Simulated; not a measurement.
# HgClF3, revPBE: a self-consistent calculation at fixed positions

Program: an electronic-structure code (development build), plane waves with its own PAW datasets. The system is an isolated atom, molecule or cluster in a periodic box.

## Input

Lengths are in Å, energies in eV and positions fractional. Keys for the starting density, mixing and convergence are left out.

```yaml
crystal:
  lattice:
    - [12.537688, 0.0, 0.0]
    - [0.0, 11.965864, 0.0]
    - [0.0, 0.0, 12.213227]
  atoms:
    - { symbol: Hg, position: [0.459822301, 0.538066698, 0.48509361] }
    - { symbol: Cl, position: [0.631298061, 0.554627905, 0.424024613] }
    - { symbol: F, position: [0.424231863, 0.386321427, 0.497901825] }
    - { symbol: F, position: [0.368701939, 0.607924956, 0.37849699] }
    - { symbol: F, position: [0.44758979, 0.613678573, 0.62150301] }
kpoints:
  mp_grid: { grid: [1, 1, 1], shift: [0.0, 0.0, 0.0] }
magnetization:
  spin_polarized: false
scf:
  occupations: { method: fermi_dirac }
  lower_state_search: "off"
hamiltonian:
  pseudopotentials: { kind: paw }
  xc: revpbe
basis:
  ecutwfc: 420
```

## Result

- Free energy: -17328.5231 eV per cell, -3465.7046 eV per atom (its zero depends on the PAW datasets)
- Energy extrapolated to zero smearing: -17328.3311 eV per cell
- Valence electrons: 48
- k-points at the start of the run: 1
- Spin: not polarised

Electrons near each atom are the smooth valence density's integral over a sphere (radii in Å: Hg 1.40, Cl 1.28, F 0.96). The spheres may overlap, only waves up to 11 Å⁻¹ are summed, and the values aren't ionic charges.

| Atom | Electrons |
|---|---|
| Hg 1 | 19.18 |
| Cl 2 | 6.11 |
| F 3 | 6.66 |
| F 4 | 6.62 |
| F 5 | 6.64 |

Long-wave Fourier components of the smooth valence density, as its integral over the cell times exp(-iG·r), in electrons:

| h k l | d, Å | Re | Im |
|---|---|---|---|
| 1 0 0 | 12.538 | -40.6 | -10.5 |
| 0 0 1 | 12.213 | -41.9 | -4.94 |
| 0 1 0 | 11.966 | -40.7 | 11.1 |
| 1 0 1 | 8.748 | 35.5 | 11.3 |
| 1 0 -1 | 8.748 | 36.1 | 6.33 |
| 1 1 0 | 8.656 | 36.6 | -0.85 |
| 1 -1 0 | 8.656 | 32.5 | 16.9 |
| 0 1 1 | 8.547 | 37.1 | -3.47 |
| 0 1 -1 | 8.547 | 34.7 | -12.7 |
| 1 1 1 | 7.062 | -31.7 | -3.49 |
| 1 1 -1 | 7.062 | -31.7 | 2.74 |
| 1 -1 1 | 7.062 | -29.7 | -15.3 |
| 1 -1 -1 | 7.062 | -29.9 | -11.3 |
| 2 0 0 | 6.269 | 23.4 | 18.7 |

This state isn't known to be the ground state.
